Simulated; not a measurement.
# Y2MoCl6Na, a composed functional: a self-consistent calculation at fixed positions

Program: an electronic-structure code (development build), plane waves with its own PAW datasets. The cell is a known structure type with other elements put in, at an estimated volume. It was generated, and needn't be a real material.

## Input

Lengths are in Å, energies in eV and positions fractional. Keys for the starting density, mixing and convergence are left out.

```yaml
crystal:
  lattice:
    - [0.0, 4.895525, 4.895525]
    - [4.895525, 0.0, 4.895525]
    - [4.895525, 4.895525, 0.0]
  atoms:
    - { symbol: "Y", position: [0.75, 0.75, 0.75] }
    - { symbol: "Y", position: [0.25, 0.25, 0.25] }
    - { symbol: Mo, position: [0.5, 0.5, 0.5] }
    - { symbol: Cl, position: [0.26496, 0.73504, 0.73504] }
    - { symbol: Cl, position: [0.73504, 0.26496, 0.73504] }
    - { symbol: Cl, position: [0.73504, 0.26496, 0.26496] }
    - { symbol: Cl, position: [0.26496, 0.73504, 0.26496] }
    - { symbol: Cl, position: [0.73504, 0.73504, 0.26496] }
    - { symbol: Cl, position: [0.26496, 0.26496, 0.73504] }
    - { symbol: Na, position: [0.0, 0.0, 0.0] }
kpoints:
  mp_grid: { grid: [3, 3, 3], shift: [0.0, 0.0, 0.0] }
magnetization:
  spin_polarized: false
scf:
  occupations: { method: fermi_dirac }
  lower_state_search: "off"
hamiltonian:
  pseudopotentials: { kind: paw }
  xc: { exchange: r2scan, correlation: pbe }
basis:
  ecutwfc: 500
```

## Result

- Free energy: -20685.4703 eV per cell, -2068.5470 eV per atom (its zero depends on the PAW datasets)
- Energy extrapolated to zero smearing: -20685.3105 eV per cell
- Valence electrons: 87
- k-points at the start of the run: 4
- Spin: not polarised

Electrons near each atom are the smooth valence density's integral over a sphere (radii in Å: Y 1.40, Mo 1.40, Cl 1.28, Na 1.40). The spheres may overlap, only waves up to 11 Å⁻¹ are summed, and the values aren't ionic charges.

| Atom | Electrons |
|---|---|
| Y 1 | 8.62 |
| Y 2 | 8.62 |
| Mo 3 | 13.31 |
| Cl 4 | 6.37 |
| Cl 5 | 6.37 |
| Cl 6 | 6.37 |
| Cl 7 | 6.37 |
| Cl 8 | 6.37 |
| Cl 9 | 6.37 |
| Na 10 | 8.45 |

Long-wave Fourier components of the smooth valence density, as its integral over the cell times exp(-iG·r), in electrons:

| h k l | d, Å | Re | Im |
|---|---|---|---|
| 0 0 1 | 5.653 | -6.91 | 0.00 |
| 0 1 0 | 5.653 | -6.91 | 0.00 |
| 1 0 0 | 5.653 | -6.91 | 0.00 |
| 1 1 1 | 5.653 | -6.91 | 0.00 |
| 0 1 1 | 4.896 | 14.5 | 0.00 |
| 1 0 1 | 4.896 | 14.5 | 0.00 |
| 1 1 0 | 4.896 | 14.5 | 0.00 |
| 0 1 -1 | 3.462 | 19.7 | 0.00 |
| 1 0 -1 | 3.462 | 19.7 | 0.00 |
| 1 1 2 | 3.462 | 19.7 | 0.00 |
| 1 -1 0 | 3.462 | 19.7 | 0.00 |
| 1 2 1 | 3.462 | 19.7 | 0.00 |
| 2 1 1 | 3.462 | 19.7 | 0.00 |
| 0 1 2 | 2.952 | -0.50 | 0.00 |

This state isn't known to be the ground state.
